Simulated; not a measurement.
# Bi2Na2F12, PBE: a self-consistent calculation at fixed positions

Program: an electronic-structure code (development build), plane waves with its own PAW datasets. The cell is strained, with displaced atoms. It was generated, and needn't be a real material.

## Input

Lengths are in Å, energies in eV and positions fractional. Keys for the starting density, mixing and convergence are left out.

```yaml
crystal:
  lattice:
    - [8.384837, 4.800569, -0.012068]
    - [-2.727812, 4.68429, -0.044337]
    - [-0.018656, -3.180941, 5.082968]
  atoms:
    - { symbol: Bi, position: [0.000953, 0.999876, 0.010247] }
    - { symbol: Bi, position: [0.501331, 0.507118, 0.994208] }
    - { symbol: Na, position: [0.24637, 0.747191, 0.501157] }
    - { symbol: Na, position: [0.746662, 0.249979, 0.488369] }
    - { symbol: F, position: [0.200501, 0.01647, 0.238126] }
    - { symbol: F, position: [0.70151, 0.515342, 0.238657] }
    - { symbol: F, position: [0.01393, 0.404447, 0.226238] }
    - { symbol: F, position: [0.511809, 0.905658, 0.23328] }
    - { symbol: F, position: [0.406931, 0.45133, 0.237918] }
    - { symbol: F, position: [0.908961, 0.942585, 0.238425] }
    - { symbol: F, position: [0.300224, 0.496084, 0.765356] }
    - { symbol: F, position: [0.8068, 0.997799, 0.780183] }
    - { symbol: F, position: [0.483873, 0.06927, 0.749699] }
    - { symbol: F, position: [0.980208, 0.577636, 0.753839] }
    - { symbol: F, position: [0.088027, 0.071139, 0.764206] }
    - { symbol: F, position: [0.590966, 0.567033, 0.762002] }
kpoints:
  mp_grid: { grid: [2, 4, 4], shift: [0.0, 0.5, 0.0] }
magnetization:
  spin_polarized: false
scf:
  occupations: { method: fermi_dirac }
  lower_state_search: "off"
hamiltonian:
  pseudopotentials: { kind: paw }
  xc: pbe
basis:
  ecutwfc: 420
```

## Result

- Free energy: -37466.7142 eV per cell, -2341.6696 eV per atom (its zero depends on the PAW datasets)
- Energy extrapolated to zero smearing: -37466.7142 eV per cell
- Valence electrons: 132
- k-points at the start of the run: 16
- Spin: not polarised

Electrons near each atom are the smooth valence density's integral over a sphere (radii in Å: Bi 1.40, Na 1.40, F 0.96). The spheres may overlap, only waves up to 11 Å⁻¹ are summed, and the values aren't ionic charges.

| Atom | Electrons |
|---|---|
| Bi 1 | 13.35 |
| Bi 2 | 13.21 |
| Na 3 | 8.14 |
| Na 4 | 8.13 |
| F 5 | 6.67 |
| F 6 | 6.65 |
| F 7 | 6.72 |
| F 8 | 6.71 |
| F 9 | 6.66 |
| F 10 | 6.71 |
| F 11 | 6.67 |
| F 12 | 6.68 |
| F 13 | 6.64 |
| F 14 | 6.66 |
| F 15 | 6.66 |
| F 16 | 6.69 |

Long-wave Fourier components of the smooth valence density, as the integral over the cell of the density times exp(-iG·r), in electrons:

| h k l | d, Å | Re | Im |
|---|---|---|---|
| 1 0 0 | 9.199 | 0.44 | 0.03 |
| 1 0 -1 | 5.146 | 0.34 | 1.35 |
| 0 0 1 | 5.058 | 13.5 | -0.78 |
| 0 1 -1 | 4.810 | 0.86 | 1.29 |
| 0 1 0 | 4.745 | -0.13 | 0.80 |
| 2 0 0 | 4.600 | 21.4 | 0.61 |
| 1 1 -1 | 4.520 | 20.6 | 0.24 |
| 1 -1 0 | 4.510 | 19.8 | 2.87 |
| 2 0 -1 | 4.080 | 31.7 | -0.39 |
| 1 -1 1 | 4.045 | 31.8 | 1.31 |
| 1 1 0 | 3.976 | 32.2 | -2.93 |
| 1 0 1 | 3.952 | 1.07 | -0.23 |
| 2 -1 0 | 3.590 | 1.56 | -0.47 |
| 2 1 -1 | 3.574 | -1.18 | 0.92 |

This state isn't known to be the ground state.
